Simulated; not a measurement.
# Cu2S2Fe2O2, r2SCAN: a self-consistent calculation at fixed positions

Program: an electronic-structure code (development build), plane waves with its own PAW datasets. The cell matches entry 7129253 of the Crystallography Open Database, at 0.984 times its volume per atom.

## Input

Lengths are in Å, energies in eV and positions fractional. Keys for the starting density, mixing and convergence are left out.

```yaml
crystal:
  lattice:
    - [3.801499, 0.0, 0.0]
    - [0.0, 3.801499, 0.0]
    - [0.0, 0.0, 8.598853]
  atoms:
    - { symbol: Cu, position: [0.75, 0.25, 0.5] }
    - { symbol: Cu, position: [0.25, 0.75, 0.5] }
    - { symbol: S, position: [0.25, 0.25, 0.3442] }
    - { symbol: S, position: [0.75, 0.75, 0.6558] }
    - { symbol: Fe, position: [0.25, 0.75, 0.0] }
    - { symbol: Fe, position: [0.75, 0.25, 0.0] }
    - { symbol: O, position: [0.25, 0.25, 0.9256] }
    - { symbol: O, position: [0.75, 0.75, 0.0744] }
kpoints:
  mp_grid: { grid: [5, 5, 2], shift: [0.0, 0.0, 0.0] }
magnetization:
  spin_polarized: false
scf:
  occupations: { method: fermi_dirac, width: 0.0527 }
  lower_state_search: "off"
hamiltonian:
  pseudopotentials: { kind: paw }
  xc: r2scan
basis:
  ecutwfc: 500
```

## Result

- Free energy: -25178.3532 eV per cell, -3147.2941 eV per atom (its zero depends on the PAW datasets)
- Energy extrapolated to zero smearing: -25178.2961 eV per cell
- Valence electrons: 94
- k-points at the start of the run: 12
- Spin: not polarised

Electrons near each atom are the smooth valence density's integral over a sphere (radii in Å: Cu 1.40, S 1.32, Fe 1.40, O 0.95). The spheres may overlap, only waves up to 11 Å⁻¹ are summed, and the values aren't ionic charges.

| Atom | Electrons |
|---|---|
| Cu 1 | 18.81 |
| Cu 2 | 18.81 |
| S 3 | 5.34 |
| S 4 | 5.34 |
| Fe 5 | 15.79 |
| Fe 6 | 15.79 |
| O 7 | 5.64 |
| O 8 | 5.64 |

Long-wave Fourier components of the smooth valence density, as its integral over the cell times exp(-iG·r), in electrons:

| h k l | d, Å | Re | Im |
|---|---|---|---|
| 0 0 1 | 8.599 | -1.92 | 0.00 |
| 0 0 2 | 4.299 | 62.3 | 0.00 |
| 0 1 1 | 3.477 | -0.97 | 0.00 |
| 0 1 -1 | 3.477 | 0.97 | 0.00 |
| 1 0 1 | 3.477 | -0.97 | 0.00 |
| 1 0 -1 | 3.477 | 0.97 | 0.00 |
| 0 0 3 | 2.866 | -0.35 | 0.00 |
| 0 1 2 | 2.848 | 11.3 | 0.00 |
| 0 1 -2 | 2.848 | -11.3 | 0.00 |
| 1 0 2 | 2.848 | 11.3 | 0.00 |
| 1 0 -2 | 2.848 | -11.3 | 0.00 |
| 1 1 0 | 2.688 | 36.5 | 0.00 |
| 1 -1 0 | 2.688 | -36.5 | 0.00 |
| 1 1 1 | 2.566 | -11.1 | 0.00 |

This state isn't known to be the ground state.
